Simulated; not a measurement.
# Sr2PdO3, r2SCAN +U with spin-orbit coupling: a self-consistent calculation at fixed positions

Program: an electronic-structure code (development build), plane waves with its own PAW datasets. The cell is strained, with displaced atoms. It was generated, and needn't be a real material.

## Input

Lengths are in Å, energies in eV and positions fractional. Keys for the starting density, mixing and convergence are left out.

```yaml
crystal:
  lattice:
    - [0.019064, 3.602962, -0.00486]
    - [4.046741, 0.021356, -0.015079]
    - [2.057287, 1.820962, -6.528736]
  atoms:
    - { symbol: Sr, position: [0.385965, 0.355087, 0.286532] }
    - { symbol: Sr, position: [0.645332, 0.657553, 0.718846] }
    - { symbol: Pd, position: [0.988115, 0.01805, 0.985467], spin: 1, spin_axis: [0.29044, 0.25708, -0.92171] }
    - { symbol: O, position: [0.025796, 0.48579, 0.999995] }
    - { symbol: O, position: [0.179577, 0.179666, 0.672148] }
    - { symbol: O, position: [0.851365, 0.826736, 0.320418] }
kpoints:
  mp_grid: { grid: [5, 5, 3], shift: [0.5, 0.5, 0.0] }
magnetization:
  noncollinear: true
  spin_orbit: true
scf:
  occupations: { method: gaussian, width: 0.1266 }
hamiltonian:
  pseudopotentials: { kind: paw_fr }
  xc: r2scan
  hubbard:
    projectors: all-electron-ortho-atomic
    sites: [{ species: Pd, l: d, u_eff: 2.51 }]
basis:
  ecutwfc: 500
```

## Result

- Free energy: -15790.4239 eV per cell, -2631.7373 eV per atom (its zero depends on the PAW datasets)
- Energy extrapolated to zero smearing: -15790.4239 eV per cell
- Valence electrons: 56
- k-points at the start of the run: 75
- Spin: spinor wavefunctions, with every site's spin moment under 0.01 μB

Electrons near each atom are the smooth valence density's integral over a sphere (radii in Å: Sr 1.40, Pd 1.40, O 0.95). The spheres may overlap, only waves up to 11 Å⁻¹ are summed, and the values aren't ionic charges.

| Atom | Electrons |
|---|---|
| Sr 1 | 8.06 |
| Sr 2 | 8.07 |
| Pd 3 | 17.55 |
| O 4 | 5.74 |
| O 5 | 5.64 |
| O 6 | 5.60 |

Eigenvalues of the Hubbard occupation matrices (spin and orbital together):

- Pd 3 4d: 0.50 0.50 0.95 0.95 0.99 0.99 0.99 0.99 0.99 0.99

Long-wave Fourier components of the smooth valence density, as the integral over the cell of the density times exp(-iG·r), in electrons:

| h k l | d, Å | Re | Im |
|---|---|---|---|
| 0 0 1 | 6.519 | 13.2 | 1.38 |
| 0 1 1 | 3.873 | 6.68 | -0.29 |
| 0 1 0 | 3.857 | 6.05 | -1.80 |
| 1 0 1 | 3.475 | 16.6 | 1.63 |
| 1 0 0 | 3.470 | 15.2 | 0.42 |
| 0 0 2 | 3.259 | 1.78 | 2.31 |
| 0 1 2 | 2.973 | 6.01 | -0.42 |
| 0 1 -1 | 2.950 | 6.12 | -2.55 |
| 1 0 2 | 2.777 | 13.8 | 1.47 |
| 1 0 -1 | 2.770 | 13.7 | -0.41 |
| 1 1 1 | 2.705 | 22.8 | -1.15 |
| 1 -1 0 | 2.677 | 22.5 | 1.91 |
| 1 1 2 | 2.505 | 1.32 | 2.21 |
| 1 1 0 | 2.492 | 0.24 | 0.61 |

This state isn't known to be the ground state.
